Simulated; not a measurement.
# N2Ti2I2, r2SCAN: a self-consistent calculation at fixed positions

Program: an electronic-structure code (development build), plane waves with its own PAW datasets. The cell is a slab in vacuum. It was generated, and needn't be a real material.

## Input

Lengths are in Å, energies in eV and positions fractional. Keys for the starting density, mixing and convergence are left out.

```yaml
crystal:
  lattice:
    - [5.391594, 0.0, 0.0]
    - [-0.364326, 9.17427, 0.0]
    - [0.0, 0.0, 18.73344639]
  atoms:
    - { symbol: "N", position: [0.332211, 0.997217, 0.54626608] }
    - { symbol: "N", position: [0.827325, 0.021613, 0.53496359] }
    - { symbol: Ti, position: [0.103239, 0.094691, 0.45373392], spin: 1.0 }
    - { symbol: Ti, position: [0.603071, 0.93578, 0.4719211], spin: 1.0 }
    - { symbol: I, position: [0.324268, 0.319101, 0.53587631] }
    - { symbol: I, position: [0.830148, 0.672633, 0.5461593] }
kpoints:
  mp_grid: { grid: [4, 2, 1], shift: [0.0, 0.5, 0.0] }
magnetization:
  spin_polarized: true
scf:
  occupations: { method: fermi_dirac }
hamiltonian:
  pseudopotentials: { kind: paw }
  xc: r2scan
efield:
  axis: 3
  dipole_correction: true
  amplitude: 0.203
basis:
  ecutwfc: 500
```

## Result

- Free energy: -20829.1088 eV per cell, -3471.5181 eV per atom (its zero depends on the PAW datasets)
- Energy extrapolated to zero smearing: -20829.0549 eV per cell
- Valence electrons: 68
- k-points at the start of the run: 4
- Spin: collinear
- Total spin moment of the cell: about 0.0 μB

Electrons near each atom are the smooth valence density's integral over a sphere (radii in Å: N 1.02, Ti 1.40, I 1.40). The spheres may overlap, only waves up to 11 Å⁻¹ are summed, and the values aren't ionic charges. The spin moments are the program's own, from other spheres that don't overlap.

| Atom | Electrons | Spin moment, μB |
|---|---|---|
| N 1 | 4.37 | -1.07 |
| N 2 | 4.59 | -0.46 |
| Ti 3 | 10.55 | 0.88 |
| Ti 4 | 11.06 | 0.33 |
| I 5 | 15.00 | -0.19 |
| I 6 | 14.97 | -0.23 |

Long-wave Fourier components of the smooth valence density, as the integral over the cell of the density times exp(-iG·r), in electrons:

| h k l | d, Å | Re | Im |
|---|---|---|---|
| 0 0 1 | 18.733 | -64.8 | 5.76 |
| 0 0 2 | 9.367 | 56.1 | -10.7 |
| 0 1 0 | 9.174 | 14.8 | -2.75 |
| 0 1 1 | 8.239 | -15.9 | -2.61 |
| 0 1 -1 | 8.239 | -12.6 | 8.09 |
| 0 1 2 | 6.554 | 15.6 | 7.14 |
| 0 1 -2 | 6.554 | 9.76 | -12.6 |
| 0 0 3 | 6.245 | -43.5 | 14.0 |
| 1 0 0 | 5.387 | 0.39 | -0.04 |
| 1 0 1 | 5.178 | -1.19 | -0.44 |
| 1 0 -1 | 5.178 | 0.97 | 0.50 |
| 0 1 3 | 5.162 | -13.8 | -10.4 |
| 0 1 -3 | 5.162 | -6.91 | 15.6 |
| 1 -1 0 | 4.728 | 24.8 | -3.83 |

This state isn't known to be the ground state.
